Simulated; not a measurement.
# S6KB2SnAu, a composed functional: a self-consistent calculation at fixed positions

Program: an electronic-structure code (development build), plane waves with its own PAW datasets. The cell is a crystal's, with a point defect. It was generated, and needn't be a real material.

## Input

Lengths are in Å, energies in eV and positions fractional. Keys for the starting density, mixing and convergence are left out.

```yaml
crystal:
  lattice:
    - [4.054328, 4.940812, 0.206553]
    - [3.953373, -4.852191, -0.041409]
    - [0.776916, -0.14529, -6.169343]
  atoms:
    - { symbol: S, position: [0.666889, 0.605862, 0.302252] }
    - { symbol: S, position: [0.342574, 0.354443, 0.669952] }
    - { symbol: S, position: [0.897499, 0.531992, 0.807469] }
    - { symbol: S, position: [0.482709, 0.113243, 0.183463] }
    - { symbol: K, position: [0.954356, 0.094641, 0.52445] }
    - { symbol: B, position: [0.962695, 0.629031, 0.051709] }
    - { symbol: B, position: [0.381421, 0.030128, 0.909398] }
    - { symbol: Sn, position: [0.504569, 0.496413, 0.949576] }
    - { symbol: S, position: [0.013045, 0.96286, 0.002296] }
    - { symbol: Au, position: [0.17343, 0.529992, 0.269434] }
    - { symbol: S, position: [0.449162, 0.826826, 0.740607] }
kpoints:
  mp_grid: { grid: [3, 3, 3], shift: [0.5, 0.5, 0.0] }
magnetization:
  spin_polarized: false
scf:
  occupations: { method: fermi_dirac }
  lower_state_search: "off"
hamiltonian:
  pseudopotentials: { kind: paw }
  xc: { exchange: rpw86, correlation: lyp }
total_charge: -2
basis:
  ecutwfc: 420
```

## Result

- Free energy: -26650.6741 eV per cell, -2422.7886 eV per atom (its zero depends on the PAW datasets)
- Energy extrapolated to zero smearing: -26650.6661 eV per cell
- Valence electrons: 86
- k-points at the start of the run: 14
- Spin: not polarised

Electrons near each atom are the smooth valence density's integral over a sphere (radii in Å: S 1.32, K 1.40, B 1.15, Sn 1.40, Au 1.40). The spheres may overlap, only waves up to 11 Å⁻¹ are summed, and the values aren't ionic charges.

| Atom | Electrons |
|---|---|
| S 1 | 5.32 |
| S 2 | 5.54 |
| S 3 | 5.69 |
| S 4 | 5.45 |
| K 5 | 7.89 |
| B 6 | 3.19 |
| B 7 | 2.85 |
| Sn 8 | 12.54 |
| S 9 | 5.40 |
| Au 10 | 17.96 |
| S 11 | 5.62 |

Long-wave Fourier components of the smooth valence density, as its integral over the cell times exp(-iG·r), in electrons:

| h k l | d, Å | Re | Im |
|---|---|---|---|
| 1 0 0 | 6.259 | -2.21 | -12.8 |
| 0 0 1 | 6.178 | 10.8 | -6.71 |
| 0 1 0 | 6.096 | -22.2 | 2.39 |
| 1 -1 0 | 4.891 | 6.91 | 7.19 |
| 0 1 1 | 4.604 | -4.57 | 14.8 |
| 1 0 1 | 4.513 | -18.3 | -7.43 |
| 1 0 -1 | 4.289 | -2.83 | 7.90 |
| 0 1 -1 | 4.116 | -9.29 | -4.94 |
| 1 1 0 | 3.982 | 3.27 | 8.90 |
| 1 -1 -1 | 3.931 | -3.01 | -21.6 |
| 1 -1 1 | 3.745 | 10.0 | -2.66 |
| 1 1 1 | 3.520 | 17.2 | 6.57 |
| 1 1 -1 | 3.197 | -9.95 | -4.76 |
| 2 0 0 | 3.130 | 13.3 | -0.97 |

This state isn't known to be the ground state.
